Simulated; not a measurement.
# YbB6, PBE: a self-consistent calculation at fixed positions

Program: an electronic-structure code (development build), plane waves with its own PAW datasets. The cell matches entry 2311005 of the Crystallography Open Database, at 0.974 times its volume per atom.

## Input

Lengths are in Å, energies in eV and positions fractional. Keys for the starting density, mixing and convergence are left out.

```yaml
crystal:
  lattice:
    - [4.10874245, 0.0, 0.0]
    - [0.0, 4.10874245, 0.0]
    - [0.0, 0.0, 4.10874245]
  atoms:
    - { symbol: Yb, position: [0.0, 0.0, 0.0], spin: 1.41 }
    - { symbol: B, position: [0.207, 0.5, 0.5], spin: 0.6 }
    - { symbol: B, position: [0.5, 0.207, 0.5], spin: 0.6 }
    - { symbol: B, position: [0.793, 0.5, 0.5], spin: 0.6 }
    - { symbol: B, position: [0.5, 0.793, 0.5], spin: 0.6 }
    - { symbol: B, position: [0.5, 0.5, 0.207], spin: 0.6 }
    - { symbol: B, position: [0.5, 0.5, 0.793], spin: 0.6 }
kpoints:
  mp_grid: { grid: [5, 5, 5], shift: [0.0, 0.0, 0.0] }
magnetization:
  spin_polarized: true
scf:
  occupations: { method: cold, width: 0.0869 }
  lower_state_search: "off"
hamiltonian:
  pseudopotentials: { kind: paw }
  xc: pbe
basis:
  ecutwfc: 420
```

## Result

- Free energy: -14733.2111 eV per cell, -2104.7444 eV per atom (its zero depends on the PAW datasets)
- Valence electrons: 42
- Spin: collinear, with every site's spin moment under 0.01 μB

Electrons near each atom are the smooth valence density's integral over a sphere (radii in Å: Yb 1.40, B 1.15). The spheres may overlap, only waves up to 11 Å⁻¹ are summed, and the values aren't ionic charges.

| Atom | Electrons |
|---|---|
| Yb 1 | 21.95 |
| B 2 | 3.72 |
| B 3 | 3.72 |
| B 4 | 3.72 |
| B 5 | 3.72 |
| B 6 | 3.72 |
| B 7 | 3.72 |

Long-wave Fourier components of the smooth valence density, as its integral over the cell times exp(-iG·r), in electrons:

| h k l | d, Å | Re | Im |
|---|---|---|---|
| 0 0 1 | 4.109 | 12.0 | 0.00 |
| 0 1 0 | 4.109 | 12.0 | 0.00 |
| 1 0 0 | 4.109 | 12.0 | 0.00 |
| 0 1 1 | 2.905 | 17.4 | 0.00 |
| 0 1 -1 | 2.905 | 17.4 | 0.00 |
| 1 0 1 | 2.905 | 17.4 | 0.00 |
| 1 0 -1 | 2.905 | 17.4 | 0.00 |
| 1 1 0 | 2.905 | 17.4 | 0.00 |
| 1 -1 0 | 2.905 | 17.4 | 0.00 |
| 1 1 1 | 2.372 | 15.6 | 0.00 |
| 1 1 -1 | 2.372 | 15.6 | 0.00 |
| 1 -1 1 | 2.372 | 15.6 | 0.00 |
| 1 -1 -1 | 2.372 | 15.6 | 0.00 |
| 0 0 2 | 2.054 | 13.7 | 0.00 |

This state isn't known to be the ground state.
